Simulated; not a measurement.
# Sn2Zr6, LDA: a self-consistent calculation at fixed positions

Program: an electronic-structure code (development build), plane waves with its own PAW datasets. The cell is a known structure type with other elements put in, at an estimated volume, with no exact symmetry. It was generated, and needn't be a real material.

## Input

Lengths are in Å, energies in eV and positions fractional. Keys for the starting density, mixing and convergence are left out.

```yaml
crystal:
  lattice:
    - [5.66509785, 0.00148032, 0.00277611]
    - [0.00148032, 5.66156544, -0.00061008]
    - [0.00277611, -0.00061008, 5.66757649]
  atoms:
    - { symbol: Sn, position: [0.976629, 0.963722, 0.026305] }
    - { symbol: Sn, position: [0.51043, 0.477342, 0.529286] }
    - { symbol: Zr, position: [0.269315, 0.022774, 0.503394] }
    - { symbol: Zr, position: [0.48801, 0.765273, 0.004613] }
    - { symbol: Zr, position: [0.74396, 0.02107, 0.433295] }
    - { symbol: Zr, position: [0.51211, 0.261801, 0.992744] }
    - { symbol: Zr, position: [0.008491, 0.487431, 0.739324] }
    - { symbol: Zr, position: [0.983326, 0.529375, 0.236925] }
kpoints:
  mp_grid: { grid: [3, 3, 3], shift: [0.5, 0.5, 0.5] }
magnetization:
  spin_polarized: false
scf:
  occupations: { method: fermi_dirac }
  lower_state_search: "off"
hamiltonian:
  pseudopotentials: { kind: paw }
  xc: lda
basis:
  ecutwfc: 420
```

## Result

- Free energy: -36225.7258 eV per cell, -4528.2157 eV per atom (its zero depends on the PAW datasets)
- Energy extrapolated to zero smearing: -36225.5419 eV per cell
- Valence electrons: 100
- k-points at the start of the run: 14
- Spin: not polarised

Electrons near each atom are the smooth valence density's integral over a sphere (radii in Å: Sn 1.40, Zr 1.40). The spheres may overlap, only waves up to 11 Å⁻¹ are summed, and the values aren't ionic charges.

| Atom | Electrons |
|---|---|
| Sn 1 | 12.54 |
| Sn 2 | 12.49 |
| Zr 3 | 10.10 |
| Zr 4 | 10.13 |
| Zr 5 | 10.23 |
| Zr 6 | 10.14 |
| Zr 7 | 10.09 |
| Zr 8 | 10.16 |

Long-wave Fourier components of the smooth valence density, as its integral over the cell times exp(-iG·r), in electrons:

| h k l | d, Å | Re | Im |
|---|---|---|---|
| 0 0 1 | 5.668 | 1.02 | -3.37 |
| 1 0 0 | 5.665 | -1.65 | 3.10 |
| 0 1 0 | 5.662 | 0.05 | -0.67 |
| 1 0 1 | 4.009 | 10.2 | -1.98 |
| 0 1 -1 | 4.006 | 1.74 | 12.6 |
| 1 1 0 | 4.006 | 3.41 | 5.13 |
| 0 1 1 | 4.005 | 7.56 | -0.74 |
| 1 0 -1 | 4.005 | 0.66 | 5.05 |
| 1 -1 0 | 4.003 | 2.05 | -4.36 |
| 1 1 1 | 3.272 | 4.74 | 2.88 |
| 1 -1 1 | 3.271 | 0.59 | 1.85 |
| 1 1 -1 | 3.270 | -2.07 | 2.85 |
| 1 -1 -1 | 3.269 | -0.92 | 0.98 |
| 0 0 2 | 2.834 | 24.1 | -2.85 |

This state isn't known to be the ground state.
